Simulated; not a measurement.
# Sn2Mn4Co4Pt2Sb2, a composed functional: a self-consistent calculation at fixed positions

Program: an electronic-structure code (development build), plane waves with its own PAW datasets. The cell is a stack of two films. It was generated, and needn't be a real material.

## Input

Lengths are in Å, energies in eV and positions fractional. Keys for the starting density, mixing and convergence are left out.

```yaml
crystal:
  lattice:
    - [4.262276, 0.027076, 0.005429]
    - [-2.10769, 3.786908, -0.025734]
    - [0.01861, -0.09111, 14.655919]
  atoms:
    - { symbol: Sn, position: [0.861556, 0.492243, 0.152883] }
    - { symbol: Sn, position: [0.231154, 0.224594, 0.386127] }
    - { symbol: Mn, position: [0.3031, 0.21012, 0.039329] }
    - { symbol: Mn, position: [0.552899, 0.874325, 0.268301] }
    - { symbol: Co, position: [0.602867, 0.873599, 0.0917] }
    - { symbol: Co, position: [0.924047, 0.510498, 0.306127] }
    - { symbol: Co, position: [0.221997, 0.188348, 0.184419] }
    - { symbol: Co, position: [0.627956, 0.862194, 0.424808] }
    - { symbol: Pt, position: [0.446534, 0.403242, 0.595416] }
    - { symbol: Pt, position: [0.734858, 0.075387, 0.847072] }
    - { symbol: Mn, position: [0.06822, 0.714351, 0.534411] }
    - { symbol: Mn, position: [0.475567, 0.460271, 0.794112] }
    - { symbol: Sb, position: [0.757115, 0.034142, 0.659487] }
    - { symbol: Sb, position: [0.094243, 0.791981, 0.905587] }
kpoints:
  mp_grid: { grid: [5, 5, 2], shift: [0.5, 0.0, 0.0] }
magnetization:
  spin_polarized: false
scf:
  occupations: { method: fermi_dirac }
  lower_state_search: "off"
hamiltonian:
  pseudopotentials: { kind: paw }
  xc: { exchange: r2scan, correlation: pbe }
basis:
  ecutwfc: 500
```

## Result

- Free energy: -86269.3694 eV per cell, -6162.0978 eV per atom (its zero depends on the PAW datasets)
- Energy extrapolated to zero smearing: -86268.8923 eV per cell
- Valence electrons: 222
- k-points at the start of the run: 26
- Spin: not polarised

Electrons near each atom are the smooth valence density's integral over a sphere (radii in Å: Sn 1.40, Mn 1.40, Co 1.39, Pt 1.40, Sb 1.40). The spheres may overlap, only waves up to 11 Å⁻¹ are summed, and the values aren't ionic charges.

| Atom | Electrons |
|---|---|
| Sn 1 | 12.72 |
| Sn 2 | 12.40 |
| Mn 3 | 14.63 |
| Mn 4 | 14.52 |
| Co 5 | 16.69 |
| Co 6 | 16.90 |
| Co 7 | 17.01 |
| Co 8 | 16.78 |
| Pt 9 | 17.14 |
| Pt 10 | 17.26 |
| Mn 11 | 14.26 |
| Mn 12 | 14.33 |
| Sb 13 | 13.14 |
| Sb 14 | 13.30 |

Long-wave Fourier components of the smooth valence density, as its integral over the cell times exp(-iG·r), in electrons:

| h k l | d, Å | Re | Im |
|---|---|---|---|
| 0 0 1 | 14.655 | -0.39 | -24.1 |
| 0 0 2 | 7.327 | -10.5 | -3.98 |
| 0 0 3 | 4.885 | -17.9 | 4.35 |
| 0 1 0 | 3.800 | 13.2 | -1.37 |
| 1 0 0 | 3.737 | -18.7 | 8.24 |
| 1 -1 0 | 3.698 | 13.8 | 11.5 |
| 0 1 -1 | 3.689 | 10.1 | -10.1 |
| 0 1 1 | 3.667 | 17.4 | -12.5 |
| 0 0 4 | 3.664 | -32.6 | -24.2 |
| 1 0 -1 | 3.625 | 6.13 | 4.05 |
| 1 0 1 | 3.618 | -8.36 | -13.2 |
| 1 -1 1 | 3.592 | 0.45 | 1.99 |
| 1 -1 -1 | 3.578 | -0.30 | -14.6 |
| 0 1 -2 | 3.390 | 24.1 | 10.5 |

This state isn't known to be the ground state.
